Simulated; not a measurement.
# La4O24Ba8Ru4, r2SCAN: a self-consistent calculation at fixed positions

Program: an electronic-structure code (development build), plane waves with its own PAW datasets. The cell is a slab in vacuum. It was generated, and needn't be a real material.

## Input

Lengths are in Å, energies in eV and positions fractional. Keys for the starting density, mixing and convergence are left out.

```yaml
crystal:
  lattice:
    - [8.632342, 0.0, 0.0]
    - [-0.024084, -6.270319, 0.0]
    - [0.0, 0.0, 23.585315]
  atoms:
    - { symbol: La, position: [0.713095, 0.225884, 0.069758] }
    - { symbol: La, position: [0.207328, 0.715674, 0.19103] }
    - { symbol: La, position: [0.688469, 0.20278, 0.313049] }
    - { symbol: La, position: [0.165054, 0.679469, 0.435404] }
    - { symbol: O, position: [0.98644, 0.202599, 0.074578] }
    - { symbol: O, position: [0.472903, 0.686546, 0.195449] }
    - { symbol: O, position: [0.955677, 0.174534, 0.316016] }
    - { symbol: O, position: [0.437845, 0.668776, 0.440896] }
    - { symbol: O, position: [0.437333, 0.227971, 0.061674] }
    - { symbol: O, position: [0.926576, 0.728426, 0.183052] }
    - { symbol: O, position: [0.407745, 0.230772, 0.306757] }
    - { symbol: O, position: [0.895748, 0.714186, 0.431285] }
    - { symbol: O, position: [0.224621, 0.025334, 0.004977] }
    - { symbol: O, position: [0.696302, 0.514503, 0.131342] }
    - { symbol: O, position: [0.181416, 0.004239, 0.249862] }
    - { symbol: O, position: [0.672022, 0.492334, 0.373924] }
    - { symbol: O, position: [0.729766, 0.921967, 0.005653] }
    - { symbol: O, position: [0.217917, 0.428143, 0.131681] }
    - { symbol: O, position: [0.698657, 0.918975, 0.25334] }
    - { symbol: O, position: [0.183276, 0.3972, 0.37499] }
    - { symbol: Ba, position: [0.956819, 0.70979, 0.071704] }
    - { symbol: Ba, position: [0.449459, 0.220448, 0.190959] }
    - { symbol: Ba, position: [0.933897, 0.69855, 0.314857] }
    - { symbol: Ba, position: [0.403955, 0.194424, 0.43779] }
    - { symbol: Ba, position: [0.474333, 0.718829, 0.067911] }
    - { symbol: Ba, position: [0.954791, 0.210126, 0.188746] }
    - { symbol: Ba, position: [0.431306, 0.695978, 0.311819] }
    - { symbol: Ba, position: [0.917315, 0.187691, 0.431683] }
    - { symbol: Ru, position: [0.214958, 0.228101, 0.067273] }
    - { symbol: Ru, position: [0.698486, 0.702419, 0.190056] }
    - { symbol: Ru, position: [0.184582, 0.208086, 0.313119] }
    - { symbol: Ru, position: [0.673307, 0.691325, 0.4353] }
    - { symbol: O, position: [0.205262, 0.465984, 0.016898] }
    - { symbol: O, position: [0.688107, 0.952473, 0.139593] }
    - { symbol: O, position: [0.172059, 0.441823, 0.263291] }
    - { symbol: O, position: [0.654723, 0.935127, 0.386864] }
    - { symbol: O, position: [0.232437, 0.971901, 0.121219] }
    - { symbol: O, position: [0.718819, 0.455492, 0.238159] }
    - { symbol: O, position: [0.188393, 0.944468, 0.367265] }
    - { symbol: O, position: [0.677967, 0.441714, 0.48474] }
kpoints:
  mp_grid: { grid: [2, 3, 1], shift: [0.0, 0.5, 0.0] }
magnetization:
  spin_polarized: false
scf:
  occupations: { method: fermi_dirac }
  lower_state_search: "off"
hamiltonian:
  pseudopotentials: { kind: paw }
  xc: r2scan
basis:
  ecutwfc: 500
```

## Result

- Free energy: -110009.7463 eV per cell, -2750.2437 eV per atom (its zero depends on the PAW datasets)
- Energy extrapolated to zero smearing: -110009.1860 eV per cell
- Valence electrons: 332
- k-points at the start of the run: 4
- Spin: not polarised

Electrons near each atom are the smooth valence density's integral over a sphere (radii in Å: La 1.40, O 0.95, Ba 1.40, Ru 1.40). The spheres may overlap, only waves up to 11 Å⁻¹ are summed, and the values aren't ionic charges.

| Atom | Electrons |
|---|---|
| La 1 | 8.30 |
| La 2 | 8.45 |
| La 3 | 8.42 |
| La 4 | 8.38 |
| O 5 | 5.67 |
| O 6 | 5.72 |
| O 7 | 5.70 |
| O 8 | 5.63 |
| O 9 | 5.66 |
| O 10 | 5.68 |
| O 11 | 5.70 |
| O 12 | 5.71 |
| O 13 | 5.45 |
| O 14 | 5.80 |
| O 15 | 5.71 |
| O 16 | 5.69 |
| O 17 | 5.48 |
| O 18 | 5.71 |
| O 19 | 5.69 |
| O 20 | 5.76 |
| Ba 21 | 7.32 |
| Ba 22 | 7.35 |
| Ba 23 | 7.34 |
| Ba 24 | 7.31 |
| Ba 25 | 7.31 |
| Ba 26 | 7.35 |
| Ba 27 | 7.34 |
| Ba 28 | 7.33 |
| Ru 29 | 15.71 |
| Ru 30 | 16.04 |
| Ru 31 | 15.99 |
| Ru 32 | 15.73 |
| O 33 | 5.53 |
| O 34 | 5.68 |
| O 35 | 5.72 |
| O 36 | 5.69 |
| O 37 | 5.67 |
| O 38 | 5.71 |
| O 39 | 5.66 |
| O 40 | 5.56 |

Long-wave Fourier components of the smooth valence density, as the integral over the cell of the density times exp(-iG·r), in electrons:

| h k l | d, Å | Re | Im |
|---|---|---|---|
| 0 0 1 | 23.585 | 9.77 | -215 |
| 0 0 2 | 11.793 | -7.31 | -0.57 |
| 1 0 0 | 8.632 | -3.18 | -1.27 |
| 1 0 1 | 8.106 | 5.11 | -17.4 |
| 1 0 -1 | 8.106 | 5.76 | -16.9 |
| 0 0 3 | 7.862 | 7.69 | -69.3 |
| 1 0 2 | 6.965 | -5.18 | 0.43 |
| 1 0 -2 | 6.965 | -4.51 | -2.93 |
| 0 1 0 | 6.270 | -5.68 | -2.62 |
| 0 1 1 | 6.060 | 14.6 | -13.4 |
| 0 1 -1 | 6.060 | 17.4 | -20.2 |
| 0 0 4 | 5.896 | -8.35 | 2.35 |
| 1 0 3 | 5.812 | 11.8 | -27.9 |
| 1 0 -3 | 5.812 | 14.4 | -33.4 |

This state isn't known to be the ground state.
